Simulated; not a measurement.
# MnO3La, PBE +U with spin-orbit coupling: a self-consistent calculation at fixed positions

Program: an electronic-structure code (development build), plane waves with its own PAW datasets. The cell is a known structure type with other elements put in, at an estimated volume. It was generated, and needn't be a real material.

## Input

Lengths are in Å, energies in eV and positions fractional. Keys for the starting density, mixing and convergence are left out.

```yaml
crystal:
  lattice:
    - [4.0588604, 0.0, 0.0]
    - [0.0, 4.0588604, 0.0]
    - [0.0, 0.0, 4.0588604]
  atoms:
    - { symbol: Mn, position: [0.0, 0.0, 0.0] }
    - { symbol: O, position: [0.5, 0.0, 0.0] }
    - { symbol: O, position: [0.0, 0.5, 0.0] }
    - { symbol: O, position: [0.0, 0.0, 0.5] }
    - { symbol: La, position: [0.5, 0.5, 0.5] }
kpoints:
  mp_grid: { grid: [5, 5, 5], shift: [0.0, 0.0, 0.0] }
magnetization:
  noncollinear: true
  spin_orbit: true
scf:
  occupations: { method: fermi_dirac }
hamiltonian:
  pseudopotentials: { kind: paw_fr }
  xc: pbe
  hubbard:
    projectors: all-electron-ortho-atomic
    sites: [{ species: Mn, l: d, u: 5.25, j: 0.56 }]
basis:
  ecutwfc: 420
```

## Result

- Free energy: -11857.1954 eV per cell, -2371.4391 eV per atom (its zero depends on the PAW datasets)
- Energy extrapolated to zero smearing: -11857.1953 eV per cell
- Valence electrons: 44
- k-points at the start of the run: 10
- Spin: spinor wavefunctions, with every site's spin moment under 0.01 μB

Electrons near each atom are the smooth valence density's integral over a sphere (radii in Å: Mn 1.40, O 0.95, La 1.40). The spheres may overlap, only waves up to 11 Å⁻¹ are summed, and the values aren't ionic charges.

| Atom | Electrons |
|---|---|
| Mn 1 | 14.84 |
| O 2 | 5.63 |
| O 3 | 5.63 |
| O 4 | 5.63 |
| La 5 | 8.00 |

Eigenvalues of the Hubbard occupation matrices (spin and orbital together):

- Mn 1 3d: 0.12 0.12 0.25 0.25 0.25 0.25 0.99 0.99 0.99 0.99

Long-wave Fourier components of the smooth valence density, as its integral over the cell times exp(-iG·r), in electrons:

| h k l | d, Å | Re | Im |
|---|---|---|---|
| 0 0 1 | 4.059 | 11.1 | 0.00 |
| 0 1 0 | 4.059 | 11.1 | 0.00 |
| 1 0 0 | 4.059 | 11.1 | 0.00 |
| 0 1 1 | 2.870 | 9.24 | 0.00 |
| 0 1 -1 | 2.870 | 9.24 | 0.00 |
| 1 0 1 | 2.870 | 9.24 | 0.00 |
| 1 0 -1 | 2.870 | 9.24 | 0.00 |
| 1 1 0 | 2.870 | 9.24 | 0.00 |
| 1 -1 0 | 2.870 | 9.24 | 0.00 |
| 1 1 1 | 2.343 | -4.75 | 0.00 |
| 1 1 -1 | 2.343 | -4.75 | 0.00 |
| 1 -1 1 | 2.343 | -4.75 | 0.00 |
| 1 -1 -1 | 2.343 | -4.75 | 0.00 |
| 0 0 2 | 2.029 | 18.2 | 0.00 |

A later search on this cell and these settings reached a state 505 meV per atom lower, so the state above isn't the ground state.
